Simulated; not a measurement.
# V3Si4, a composed functional: a self-consistent calculation at fixed positions

Program: an electronic-structure code (development build), plane waves with its own PAW datasets. The cell is a known structure type with other elements put in, at an estimated volume. It was generated, and needn't be a real material.

## Input

Lengths are in Å, energies in eV and positions fractional. Keys for the starting density, mixing and convergence are left out.

```yaml
crystal:
  lattice:
    - [0.0, 3.564337, 0.0]
    - [3.473484, 0.0, 0.0]
    - [1.736742, 1.782168, -7.702152]
  atoms:
    - { symbol: V, position: [0.0, 0.0, 0.0] }
    - { symbol: V, position: [0.31247, 0.81247, 0.37506] }
    - { symbol: V, position: [0.68753, 0.18753, 0.62494] }
    - { symbol: Si, position: [0.4345, 0.4345, 0.131] }
    - { symbol: Si, position: [0.5655, 0.5655, 0.869] }
    - { symbol: Si, position: [0.13649, 0.63649, 0.72702] }
    - { symbol: Si, position: [0.86351, 0.36351, 0.27298] }
kpoints:
  mp_grid: { grid: [5, 5, 3], shift: [0.0, 0.0, 0.0] }
magnetization:
  spin_polarized: false
scf:
  occupations: { method: fermi_dirac, width: 0.0785 }
  lower_state_search: "off"
hamiltonian:
  pseudopotentials: { kind: paw }
  xc: { exchange: r2scan, correlation: pbe }
basis:
  ecutwfc: 500
```

## Result

- Free energy: -11304.3781 eV per cell, -1614.9112 eV per atom (its zero depends on the PAW datasets)
- Energy extrapolated to zero smearing: -11304.3094 eV per cell
- Valence electrons: 55
- k-points at the start of the run: 38
- Spin: not polarised

Electrons near each atom are the smooth valence density's integral over a sphere (radii in Å: V 1.40, Si 1.40). The spheres may overlap, only waves up to 11 Å⁻¹ are summed, and the values aren't ionic charges.

| Atom | Electrons |
|---|---|
| V 1 | 12.25 |
| V 2 | 12.17 |
| V 3 | 12.17 |
| Si 4 | 4.59 |
| Si 5 | 4.59 |
| Si 6 | 4.17 |
| Si 7 | 4.17 |

Long-wave Fourier components of the smooth valence density, as its integral over the cell times exp(-iG·r), in electrons:

| h k l | d, Å | Re | Im |
|---|---|---|---|
| 0 0 1 | 7.702 | -1.46 | 0.00 |
| 0 0 2 | 3.851 | 5.84 | 0.00 |
| 1 0 0 | 3.473 | 1.30 | 0.00 |
| 1 0 1 | 3.473 | 1.30 | 0.00 |
| 0 1 0 | 3.388 | 11.2 | 0.00 |
| 0 1 1 | 3.388 | 11.2 | 0.00 |
| 1 0 2 | 2.928 | 20.9 | 0.00 |
| 1 0 -1 | 2.928 | 20.9 | 0.00 |
| 0 1 2 | 2.877 | -5.87 | 0.00 |
| 0 1 -1 | 2.877 | -5.87 | 0.00 |
| 0 0 3 | 2.567 | 17.2 | 0.00 |
| 1 1 1 | 2.488 | -7.01 | 0.00 |
| 1 -1 0 | 2.488 | -7.01 | 0.00 |
| 1 1 0 | 2.367 | 17.1 | 0.00 |

This state isn't known to be the ground state.
